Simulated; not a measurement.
# Co2Ga2, revPBE with spin-orbit coupling: a self-consistent calculation at fixed positions

Program: an electronic-structure code (development build), plane waves with its own PAW datasets. The cell is strained, with displaced atoms. It was generated, and needn't be a real material.

## Input

Lengths are in Å, energies in eV and positions fractional. Keys for the starting density, mixing and convergence are left out.

```yaml
crystal:
  lattice:
    - [2.815414, -0.113634, -2.886394]
    - [-0.063871, 2.796347, 0.049763]
    - [2.805788, -0.014108, 2.876768]
  atoms:
    - { symbol: Co, position: [0.001485, 0.983495, 0.999871], spin: 3, spin_axis: [0.69822, -0.00351, 0.71588] }
    - { symbol: Co, position: [0.502723, 0.007425, 0.515735], spin: -3, spin_axis: [0.69822, -0.00351, 0.71588] }
    - { symbol: Ga, position: [0.014936, 0.493614, 0.499238] }
    - { symbol: Ga, position: [0.496245, 0.496331, 0.994893] }
kpoints:
  mp_grid: { grid: [5, 6, 5], shift: [0.0, 0.5, 0.0] }
magnetization:
  noncollinear: true
  spin_orbit: true
scf:
  occupations: { method: gaussian, width: 0.0273 }
hamiltonian:
  pseudopotentials: { kind: paw_fr }
  xc: revpbe
basis:
  ecutwfc: 420
```

## Result

- Free energy: -17834.5768 eV per cell, -4458.6442 eV per atom (its zero depends on the PAW datasets)
- Energy extrapolated to zero smearing: -17834.5766 eV per cell
- Valence electrons: 60
- k-points at the start of the run: 150
- Spin: spinor wavefunctions
- Total spin moment of the cell: about (-0.1, 0.0, -0.2) μB

Electrons near each atom are the smooth valence density's integral over a sphere (radii in Å: Co 1.39, Ga 1.40). The spheres may overlap, only waves up to 11 Å⁻¹ are summed, and the values aren't ionic charges. The spin moments are the program's own, under a smooth weight round each atom that overlaps its neighbours', so an atom can show some of a neighbour's spin and they needn't add up to the total.

| Atom | Electrons | Spin moment (x, y, z), μB |
|---|---|---|
| Co 1 | 17.06 | 0.01, -0.03, -0.13 |
| Co 2 | 17.07 | -0.12, 0.01, -0.06 |
| Ga 3 | 12.57 | 0.00, 0.00, 0.00 |
| Ga 4 | 12.58 | 0.00, 0.00, 0.00 |

Long-wave Fourier components of the smooth valence density, as its integral over the cell times exp(-iG·r), in electrons:

| h k l | d, Å | Re | Im |
|---|---|---|---|
| 1 0 0 | 4.026 | -0.04 | -1.12 |
| 0 0 1 | 4.017 | 0.06 | 1.72 |
| 1 0 -1 | 2.880 | 7.02 | 1.86 |
| 1 0 1 | 2.808 | 6.89 | -1.24 |
| 0 1 0 | 2.793 | 6.83 | 0.14 |
| 1 -1 0 | 2.359 | 0.00 | -0.51 |
| 0 1 -1 | 2.302 | -0.05 | 0.88 |
| 0 1 1 | 2.284 | 0.06 | 2.59 |
| 1 1 0 | 2.236 | -0.02 | 2.41 |
| 1 -1 -1 | 2.041 | 33.3 | -1.05 |
| 1 -1 1 | 2.027 | 33.2 | -2.43 |
| 2 0 0 | 2.013 | 33.0 | -1.48 |
| 0 0 2 | 2.009 | 32.8 | -1.36 |
| 1 1 -1 | 1.971 | 32.4 | 0.91 |

This state isn't known to be the ground state.
